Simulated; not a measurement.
# Co2O4, r2SCAN: a self-consistent calculation at fixed positions

Program: an electronic-structure code (development build), plane waves with its own PAW datasets. The cell is a known structure type with other elements put in, at an estimated volume. It was generated, and needn't be a real material.

## Input

Lengths are in Å, energies in eV and positions fractional. Keys for the starting density, mixing and convergence are left out.

```yaml
crystal:
  lattice:
    - [4.42654737, 0.0, 0.0]
    - [0.0, 4.42654737, 0.0]
    - [0.0, 0.0, 2.90979834]
  atoms:
    - { symbol: Co, position: [0.0, 0.0, 0.0], spin: 5.0 }
    - { symbol: Co, position: [0.5, 0.5, 0.5], spin: 5.0 }
    - { symbol: O, position: [0.304, 0.304, 0.0] }
    - { symbol: O, position: [0.696, 0.696, 0.0] }
    - { symbol: O, position: [0.804, 0.196, 0.5] }
    - { symbol: O, position: [0.196, 0.804, 0.5] }
kpoints:
  mp_grid: { grid: [4, 4, 6], shift: [0.0, 0.0, 0.0] }
magnetization:
  spin_polarized: true
scf:
  occupations: { method: gaussian, width: 0.0412 }
hamiltonian:
  pseudopotentials: { kind: paw }
  xc: r2scan
basis:
  ecutwfc: 500
```

## Result

- Free energy: -12533.2552 eV per cell, -2088.8759 eV per atom (its zero depends on the PAW datasets)
- Energy extrapolated to zero smearing: -12533.2540 eV per cell
- Valence electrons: 58
- k-points at the start of the run: 24
- Spin: collinear
- Total spin moment of the cell: about 2.0 μB

Electrons near each atom are the smooth valence density's integral over a sphere (radii in Å: Co 1.39, O 0.95). The spheres may overlap, only waves up to 11 Å⁻¹ are summed, and the values aren't ionic charges. The spin moments are the program's own, from other spheres that don't overlap.

| Atom | Electrons | Spin moment, μB |
|---|---|---|
| Co 1 | 17.72 | 0.53 |
| Co 2 | 17.72 | 0.53 |
| O 3 | 5.63 | 0.22 |
| O 4 | 5.63 | 0.22 |
| O 5 | 5.63 | 0.22 |
| O 6 | 5.63 | 0.22 |

Long-wave Fourier components of the smooth valence density, as the integral over the cell of the density times exp(-iG·r), in electrons:

| h k l | d, Å | Re | Im |
|---|---|---|---|
| 1 1 0 | 3.130 | 27.1 | 0.00 |
| 1 -1 0 | 3.130 | 27.1 | 0.00 |
| 0 1 1 | 2.432 | 17.0 | 0.00 |
| 0 1 -1 | 2.432 | 17.0 | 0.00 |
| 1 0 1 | 2.432 | 17.0 | 0.00 |
| 1 0 -1 | 2.432 | 17.0 | 0.00 |
| 0 2 0 | 2.213 | 10.1 | 0.00 |
| 2 0 0 | 2.213 | 10.1 | 0.00 |
| 1 1 1 | 2.131 | -11.5 | 0.00 |
| 1 1 -1 | 2.131 | -11.5 | 0.00 |
| 1 -1 1 | 2.131 | 11.5 | 0.00 |
| 1 -1 -1 | 2.131 | 11.5 | 0.00 |
| 1 2 0 | 1.980 | 7.01 | 0.00 |
| 1 -2 0 | 1.980 | -7.01 | 0.00 |

This state isn't known to be the ground state.
